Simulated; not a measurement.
# Lu4Ru3PdB8, a composed functional: a self-consistent calculation at fixed positions

Program: an electronic-structure code (development build), plane waves with its own PAW datasets. The cell is a crystal's, with a point defect. It was generated, and needn't be a real material.

## Input

Lengths are in Å, energies in eV and positions fractional. Keys for the starting density, mixing and convergence are left out.

```yaml
crystal:
  lattice:
    - [5.821477, 0.064054, -0.0032]
    - [0.057658, 5.329916, -0.009812]
    - [-0.003462, -0.011791, 6.282724]
  atoms:
    - { symbol: Lu, position: [0.009808, 0.244836, 0.16239] }
    - { symbol: Lu, position: [0.486342, 0.751114, 0.664364] }
    - { symbol: Lu, position: [0.510583, 0.247437, 0.332858] }
    - { symbol: Lu, position: [0.985847, 0.745079, 0.838957] }
    - { symbol: Ru, position: [0.1793, 0.249255, 0.680431] }
    - { symbol: Ru, position: [0.322079, 0.753028, 0.18247] }
    - { symbol: Ru, position: [0.682562, 0.245203, 0.816608] }
    - { symbol: Pd, position: [0.815726, 0.750476, 0.316335] }
    - { symbol: B, position: [0.35777, 0.071, 0.964868] }
    - { symbol: B, position: [0.142393, 0.91269, 0.464744] }
    - { symbol: B, position: [0.857491, 0.415981, 0.536873] }
    - { symbol: B, position: [0.640826, 0.585362, 0.028251] }
    - { symbol: B, position: [0.644373, 0.919391, 0.039451] }
    - { symbol: B, position: [0.860242, 0.080168, 0.53402] }
    - { symbol: B, position: [0.139465, 0.585081, 0.467685] }
    - { symbol: B, position: [0.361207, 0.419338, 0.961853] }
kpoints:
  mp_grid: { grid: [3, 4, 3], shift: [0.0, 0.0, 0.5] }
magnetization:
  spin_polarized: false
scf:
  occupations: { method: cold, width: 0.1031 }
  lower_state_search: "off"
hamiltonian:
  pseudopotentials: { kind: paw }
  xc: { exchange: r2scan, correlation: pbe }
basis:
  ecutwfc: 500
```

## Result

- Free energy: -84885.2170 eV per cell, -5305.3261 eV per atom (its zero depends on the PAW datasets)
- Energy extrapolated to zero smearing: -84885.2170 eV per cell
- Valence electrons: 190
- k-points at the start of the run: 19
- Spin: not polarised

Electrons near each atom are the smooth valence density's integral over a sphere (radii in Å: Lu 1.40, Ru 1.40, Pd 1.40, B 1.15). The spheres may overlap, only waves up to 11 Å⁻¹ are summed, and the values aren't ionic charges.

| Atom | Electrons |
|---|---|
| Lu 1 | 23.06 |
| Lu 2 | 23.07 |
| Lu 3 | 23.07 |
| Lu 4 | 23.08 |
| Ru 5 | 15.46 |
| Ru 6 | 15.51 |
| Ru 7 | 15.46 |
| Pd 8 | 17.75 |
| B 9 | 3.12 |
| B 10 | 3.18 |
| B 11 | 3.12 |
| B 12 | 3.14 |
| B 13 | 3.18 |
| B 14 | 3.15 |
| B 15 | 3.13 |
| B 16 | 3.09 |

Long-wave Fourier components of the smooth valence density, as its integral over the cell times exp(-iG·r), in electrons:

| h k l | d, Å | Re | Im |
|---|---|---|---|
| 0 0 1 | 6.283 | 0.02 | -2.06 |
| 1 0 0 | 5.820 | 0.60 | 2.39 |
| 0 1 0 | 5.329 | 1.43 | 2.30 |
| 1 0 -1 | 4.272 | 21.0 | 0.11 |
| 1 0 1 | 4.268 | 24.6 | -0.12 |
| 0 1 -1 | 4.071 | 21.0 | 0.74 |
| 0 1 1 | 4.056 | -20.9 | -1.88 |
| 1 1 0 | 3.974 | -2.34 | 0.11 |
| 1 -1 0 | 3.888 | 1.10 | -0.13 |
| 1 1 -1 | 3.364 | 8.14 | -1.13 |
| 1 1 1 | 3.353 | 9.69 | 1.00 |
| 1 -1 1 | 3.309 | -9.88 | -2.70 |
| 1 -1 -1 | 3.303 | -7.31 | 2.67 |
| 0 0 2 | 3.141 | -50.2 | 0.98 |

This state isn't known to be the ground state.
